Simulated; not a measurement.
# As2Cl4Cs2Rh, PBE: a self-consistent calculation at fixed positions

Program: an electronic-structure code (development build), plane waves with its own PAW datasets. The cell is a known structure type with other elements put in, at an estimated volume. It was generated, and needn't be a real material.

## Input

Lengths are in Å, energies in eV and positions fractional. Keys for the starting density, mixing and convergence are left out.

```yaml
crystal:
  lattice:
    - [-3.858534, 3.858534, 4.258526]
    - [3.858534, -3.858534, 4.258526]
    - [3.858534, 3.858534, -4.258526]
  atoms:
    - { symbol: As, position: [0.34743, 0.34743, 0.0] }
    - { symbol: As, position: [0.65257, 0.65257, 0.0] }
    - { symbol: Cl, position: [0.1997, 0.1997, 0.3994] }
    - { symbol: Cl, position: [0.1997, 0.8003, 0.0] }
    - { symbol: Cl, position: [0.8003, 0.8003, 0.6006] }
    - { symbol: Cl, position: [0.8003, 0.1997, 0.0] }
    - { symbol: Cs, position: [0.75, 0.25, 0.5] }
    - { symbol: Cs, position: [0.25, 0.75, 0.5] }
    - { symbol: Rh, position: [0.0, 0.0, 0.0] }
kpoints:
  mp_grid: { grid: [3, 3, 4], shift: [0.5, 0.5, 0.5] }
magnetization:
  spin_polarized: false
scf:
  occupations: { method: gaussian, width: 0.1712 }
  lower_state_search: "off"
hamiltonian:
  pseudopotentials: { kind: paw }
  xc: pbe
basis:
  ecutwfc: 420
```

## Result

- Free energy: -31780.1592 eV per cell, -3531.1288 eV per atom (its zero depends on the PAW datasets)
- Energy extrapolated to zero smearing: -31780.1265 eV per cell
- Valence electrons: 93
- k-points at the start of the run: 12
- Spin: not polarised

Electrons near each atom are the smooth valence density's integral over a sphere (radii in Å: As 1.40, Cl 1.28, Cs 1.40, Rh 1.40). The spheres may overlap, only waves up to 11 Å⁻¹ are summed, and the values aren't ionic charges.

| Atom | Electrons |
|---|---|
| As 1 | 13.60 |
| As 2 | 13.60 |
| Cl 3 | 6.35 |
| Cl 4 | 6.35 |
| Cl 5 | 6.35 |
| Cl 6 | 6.35 |
| Cs 7 | 6.69 |
| Cs 8 | 6.69 |
| Rh 9 | 16.80 |

Long-wave Fourier components of the smooth valence density, as its integral over the cell times exp(-iG·r), in electrons:

| h k l | d, Å | Re | Im |
|---|---|---|---|
| 0 1 0 | 5.719 | 6.85 | 0.00 |
| 0 1 -1 | 5.719 | 6.85 | 0.00 |
| 1 0 0 | 5.719 | 6.85 | 0.00 |
| 1 0 -1 | 5.719 | 6.85 | 0.00 |
| 0 0 1 | 5.457 | 30.3 | 0.00 |
| 1 -1 0 | 5.457 | 30.3 | 0.00 |
| 1 1 -1 | 4.258 | 15.3 | 0.00 |
| 1 -1 1 | 3.858 | 29.4 | 0.00 |
| 1 -1 -1 | 3.858 | 29.4 | 0.00 |
| 0 2 -1 | 3.357 | 13.3 | 0.00 |
| 1 1 0 | 3.357 | 13.3 | 0.00 |
| 1 1 -2 | 3.357 | 13.3 | 0.00 |
| 2 0 -1 | 3.357 | 13.3 | 0.00 |
| 0 1 1 | 3.199 | -4.62 | 0.00 |

This state isn't known to be the ground state.
